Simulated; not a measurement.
# Sc5S8Tl, r2SCAN: a self-consistent calculation at fixed positions

Program: an electronic-structure code (development build), plane waves with its own PAW datasets. The cell is a known structure type with other elements put in, at an estimated volume. It was generated, and needn't be a real material.

## Input

Lengths are in Å, energies in eV and positions fractional. Keys for the starting density, mixing and convergence are left out.

```yaml
crystal:
  lattice:
    - [0.0, 3.478106, 0.0]
    - [9.210117, -1.739053, 0.0]
    - [2.166289, 0.0, -8.669172]
  atoms:
    - { symbol: Sc, position: [0.5, 0.0, 0.5] }
    - { symbol: S, position: [0.2583, 0.5166, 0.6582] }
    - { symbol: S, position: [0.7417, 0.4834, 0.3418] }
    - { symbol: S, position: [0.5849, 0.1698, 0.6849] }
    - { symbol: S, position: [0.4151, 0.8302, 0.3151] }
    - { symbol: Sc, position: [0.149, 0.298, 0.5045] }
    - { symbol: Sc, position: [0.851, 0.702, 0.4955] }
    - { symbol: Tl, position: [0.0, 0.0, 0.0] }
    - { symbol: S, position: [0.6595, 0.319, 0.9979] }
    - { symbol: S, position: [0.3405, 0.681, 0.0021] }
    - { symbol: Sc, position: [0.79, 0.58, 0.8521] }
    - { symbol: Sc, position: [0.21, 0.42, 0.1479] }
    - { symbol: S, position: [0.9278, 0.8556, 0.6822] }
    - { symbol: S, position: [0.0722, 0.1444, 0.3178] }
kpoints:
  mp_grid: { grid: [5, 2, 2], shift: [0.5, 0.0, 0.0] }
magnetization:
  spin_polarized: false
scf:
  occupations: { method: fermi_dirac, width: 0.108 }
  lower_state_search: "off"
hamiltonian:
  pseudopotentials: { kind: paw }
  xc: r2scan
basis:
  ecutwfc: 500
```

## Result

- Free energy: -29434.3792 eV per cell, -2102.4557 eV per atom (its zero depends on the PAW datasets)
- Energy extrapolated to zero smearing: -29434.3786 eV per cell
- Valence electrons: 116
- k-points at the start of the run: 12
- Spin: not polarised

Electrons near each atom are the smooth valence density's integral over a sphere (radii in Å: Sc 1.40, S 1.32, Tl 1.40). The spheres may overlap, only waves up to 11 Å⁻¹ are summed, and the values aren't ionic charges.

| Atom | Electrons |
|---|---|
| Sc 1 | 9.76 |
| S 2 | 5.49 |
| S 3 | 5.49 |
| S 4 | 5.45 |
| S 5 | 5.45 |
| Sc 6 | 9.74 |
| Sc 7 | 9.74 |
| Tl 8 | 11.12 |
| S 9 | 5.45 |
| S 10 | 5.45 |
| Sc 11 | 9.72 |
| Sc 12 | 9.72 |
| S 13 | 5.52 |
| S 14 | 5.52 |

Long-wave Fourier components of the smooth valence density, as its integral over the cell times exp(-iG·r), in electrons:

| h k l | d, Å | Re | Im |
|---|---|---|---|
| 0 1 0 | 8.935 | -5.19 | 0.00 |
| 0 0 1 | 8.669 | -10.2 | 0.00 |
| 0 1 1 | 7.148 | -12.9 | 0.00 |
| 0 1 -1 | 5.582 | 0.46 | 0.00 |
| 0 2 0 | 4.468 | 8.99 | 0.00 |
| 0 2 1 | 4.433 | 23.8 | 0.00 |
| 0 0 2 | 4.335 | 22.6 | 0.00 |
| 0 1 2 | 4.334 | 2.57 | 0.00 |
| 0 2 -1 | 3.629 | 1.66 | 0.00 |
| 0 1 -2 | 3.575 | 16.3 | 0.00 |
| 0 2 2 | 3.574 | 9.05 | 0.00 |
| 1 0 0 | 3.414 | 8.91 | 0.00 |
| 1 -1 0 | 3.414 | 8.92 | 0.00 |
| 1 0 1 | 3.228 | -5.21 | 0.00 |

This state isn't known to be the ground state.
